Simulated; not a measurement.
# Cu4C4O12, PBE +U: a self-consistent calculation at fixed positions

Program: an electronic-structure code (development build), plane waves with its own PAW datasets. The cell matches entry 9000104 of the Crystallography Open Database, at 0.984 times its volume per atom.

## Input

Lengths are in Å, energies in eV and positions fractional. Keys for the starting density, mixing and convergence are left out.

```yaml
crystal:
  lattice:
    - [0.0, 2.75427549, 10.26519624]
    - [4.77053112, 0.0, 0.0]
    - [0.0, -2.75426555, 5.13259812]
  atoms:
    - { symbol: Cu, position: [0.0, 0.0, 0.0], spin: 1.0 }
    - { symbol: Cu, position: [0.5, 0.5, 0.0], spin: -1.0 }
    - { symbol: Cu, position: [0.0, 0.5, 0.5], spin: 1.0 }
    - { symbol: Cu, position: [0.5, 0.0, 0.5], spin: -1.0 }
    - { symbol: C, position: [0.25, 0.0, 0.25], spin: 0.0 }
    - { symbol: C, position: [0.75, 0.5, 0.25], spin: 0.0 }
    - { symbol: C, position: [0.25, 0.5, 0.75], spin: 0.0 }
    - { symbol: C, position: [0.75, 0.0, 0.75], spin: 0.0 }
    - { symbol: O, position: [0.25, 0.2681, 0.25], spin: 0.0 }
    - { symbol: O, position: [0.75, 0.7681, 0.25], spin: 0.0 }
    - { symbol: O, position: [0.38405, 0.86595, 0.9819], spin: 0.0 }
    - { symbol: O, position: [0.88405, 0.36595, 0.9819], spin: 0.0 }
    - { symbol: O, position: [0.11595, 0.86595, 0.5181], spin: 0.0 }
    - { symbol: O, position: [0.61595, 0.36595, 0.5181], spin: 0.0 }
    - { symbol: O, position: [0.25, 0.2319, 0.75], spin: 0.0 }
    - { symbol: O, position: [0.75, 0.7319, 0.75], spin: 0.0 }
    - { symbol: O, position: [0.11595, 0.63405, 0.0181], spin: 0.0 }
    - { symbol: O, position: [0.61595, 0.13405, 0.0181], spin: 0.0 }
    - { symbol: O, position: [0.38405, 0.63405, 0.4819], spin: 0.0 }
    - { symbol: O, position: [0.88405, 0.13405, 0.4819], spin: 0.0 }
kpoints:
  mp_grid: { grid: [3, 4, 5], shift: [0.0, 0.5, 0.0] }
magnetization:
  spin_polarized: true
scf:
  occupations: { method: fermi_dirac }
hamiltonian:
  pseudopotentials: { kind: paw }
  xc: pbe
  hubbard:
    projectors: all-electron-ortho-atomic
    sites: [{ species: Cu, l: d, u: 5.34, j: 0.75 }]
basis:
  ecutwfc: 420
```

## Result

- Free energy: -34299.8595 eV per cell, -1714.9930 eV per atom (its zero depends on the PAW datasets)
- Energy extrapolated to zero smearing: -34299.8214 eV per cell
- Valence electrons: 164
- k-points at the start of the run: 16
- Spin: collinear
- Total spin moment of the cell: about 0.0 μB

Electrons near each atom are the smooth valence density's integral over a sphere (radii in Å: Cu 1.40, C 1.06, O 0.95). The spheres may overlap, only waves up to 11 Å⁻¹ are summed, and the values aren't ionic charges. The spin moments are the program's own, from other spheres that don't overlap.

| Atom | Electrons | Spin moment, μB |
|---|---|---|
| Cu 1 | 18.24 | 0.62 |
| Cu 2 | 18.24 | -0.62 |
| Cu 3 | 18.24 | 0.62 |
| Cu 4 | 18.24 | -0.62 |
| C 5 | 6.05 | 0.00 |
| C 6 | 6.05 | 0.00 |
| C 7 | 6.05 | 0.00 |
| C 8 | 6.05 | 0.00 |
| O 9 | 5.93 | 0.00 |
| O 10 | 5.93 | 0.00 |
| O 11 | 5.93 | -0.05 |
| O 12 | 5.93 | 0.05 |
| O 13 | 5.93 | 0.05 |
| O 14 | 5.93 | -0.05 |
| O 15 | 5.93 | 0.00 |
| O 16 | 5.93 | 0.00 |
| O 17 | 5.93 | 0.05 |
| O 18 | 5.93 | -0.05 |
| O 19 | 5.93 | -0.05 |
| O 20 | 5.93 | 0.05 |

Long-wave Fourier components of the smooth valence density, as the integral over the cell of the density times exp(-iG·r), in electrons:

| h k l | d, Å | Re | Im |
|---|---|---|---|
| 2 0 0 | 3.640 | 37.3 | 0.00 |
| 1 1 1 | 3.640 | 37.3 | 0.00 |
| 1 -1 1 | 3.640 | 37.3 | 0.00 |
| 3 1 1 | 2.816 | 76.6 | 0.00 |
| 3 -1 1 | 2.816 | 76.6 | 0.00 |
| 2 0 2 | 2.816 | 76.4 | 0.00 |
| 4 0 2 | 2.566 | -0.76 | 0.00 |
| 3 1 2 | 2.469 | -0.11 | 0.00 |
| 3 -1 2 | 2.469 | 0.11 | 0.00 |
| 1 1 -1 | 2.385 | 39.3 | 0.00 |
| 1 -1 -1 | 2.385 | 39.3 | 0.00 |
| 0 2 0 | 2.385 | 39.5 | 0.00 |
| 3 1 0 | 2.163 | 29.4 | 0.00 |
| 3 -1 0 | 2.163 | -29.4 | 0.00 |

This state isn't known to be the ground state.
